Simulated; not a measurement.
# Fe2C2O6, PBEsol: a self-consistent calculation at fixed positions

Program: an electronic-structure code (development build), plane waves with its own PAW datasets. The cell is strained, with displaced atoms. It was generated, and needn't be a real material.

## Input

Lengths are in Å, energies in eV and positions fractional. Keys for the starting density, mixing and convergence are left out.

```yaml
crystal:
  lattice:
    - [2.312572, 4.061178, -0.02235]
    - [-2.325392, 4.06858, -0.015825]
    - [-0.002876, -2.734069, 5.096086]
  atoms:
    - { symbol: Fe, position: [0.003538, 0.999906, 0.008348] }
    - { symbol: Fe, position: [0.495342, 0.487267, 0.499751] }
    - { symbol: C, position: [0.242736, 0.255096, 0.750731] }
    - { symbol: C, position: [0.745143, 0.75857, 0.245127] }
    - { symbol: O, position: [0.536354, 0.963584, 0.751881] }
    - { symbol: O, position: [0.23829, 0.519945, 0.742825] }
    - { symbol: O, position: [0.991988, 0.234405, 0.760856] }
    - { symbol: O, position: [0.47839, 0.027936, 0.242145] }
    - { symbol: O, position: [0.744275, 0.484494, 0.257667] }
    - { symbol: O, position: [0.027054, 0.742222, 0.255488] }
kpoints:
  mp_grid: { grid: [5, 5, 4], shift: [0.5, 0.0, 0.0] }
magnetization:
  spin_polarized: false
scf:
  occupations: { method: fermi_dirac }
  lower_state_search: "off"
hamiltonian:
  pseudopotentials: { kind: paw }
  xc: pbesol
basis:
  ecutwfc: 420
```

## Result

- Free energy: -12750.2252 eV per cell, -1275.0225 eV per atom (its zero depends on the PAW datasets)
- Energy extrapolated to zero smearing: -12750.1524 eV per cell
- Valence electrons: 76
- k-points at the start of the run: 51
- Spin: not polarised

Electrons near each atom are the smooth valence density's integral over a sphere (radii in Å: Fe 1.40, C 1.06, O 0.95). The spheres may overlap, only waves up to 11 Å⁻¹ are summed, and the values aren't ionic charges.

| Atom | Electrons |
|---|---|
| Fe 1 | 15.51 |
| Fe 2 | 15.53 |
| C 3 | 6.00 |
| C 4 | 6.13 |
| O 5 | 5.83 |
| O 6 | 5.97 |
| O 7 | 5.97 |
| O 8 | 6.00 |
| O 9 | 5.87 |
| O 10 | 5.97 |

Long-wave Fourier components of the smooth valence density, as its integral over the cell times exp(-iG·r), in electrons:

| h k l | d, Å | Re | Im |
|---|---|---|---|
| 0 0 1 | 5.083 | 0.09 | -0.75 |
| 1 1 -1 | 3.937 | -0.58 | -1.17 |
| 0 1 0 | 3.898 | 0.20 | -0.59 |
| 1 0 0 | 3.883 | 0.31 | -0.76 |
| 1 1 0 | 3.573 | 12.4 | 1.34 |
| 0 1 -1 | 3.569 | 14.1 | 0.64 |
| 1 0 -1 | 3.569 | 13.0 | -0.04 |
| 1 1 -2 | 2.794 | 30.8 | 1.26 |
| 0 1 1 | 2.768 | 31.7 | 0.33 |
| 1 0 1 | 2.757 | 31.0 | 0.29 |
| 0 0 2 | 2.542 | -6.11 | -0.60 |
| 1 0 -2 | 2.439 | 0.38 | -0.35 |
| 0 1 -2 | 2.435 | -0.50 | 0.22 |
| 1 1 1 | 2.429 | -0.06 | -2.42 |

This state isn't known to be the ground state.
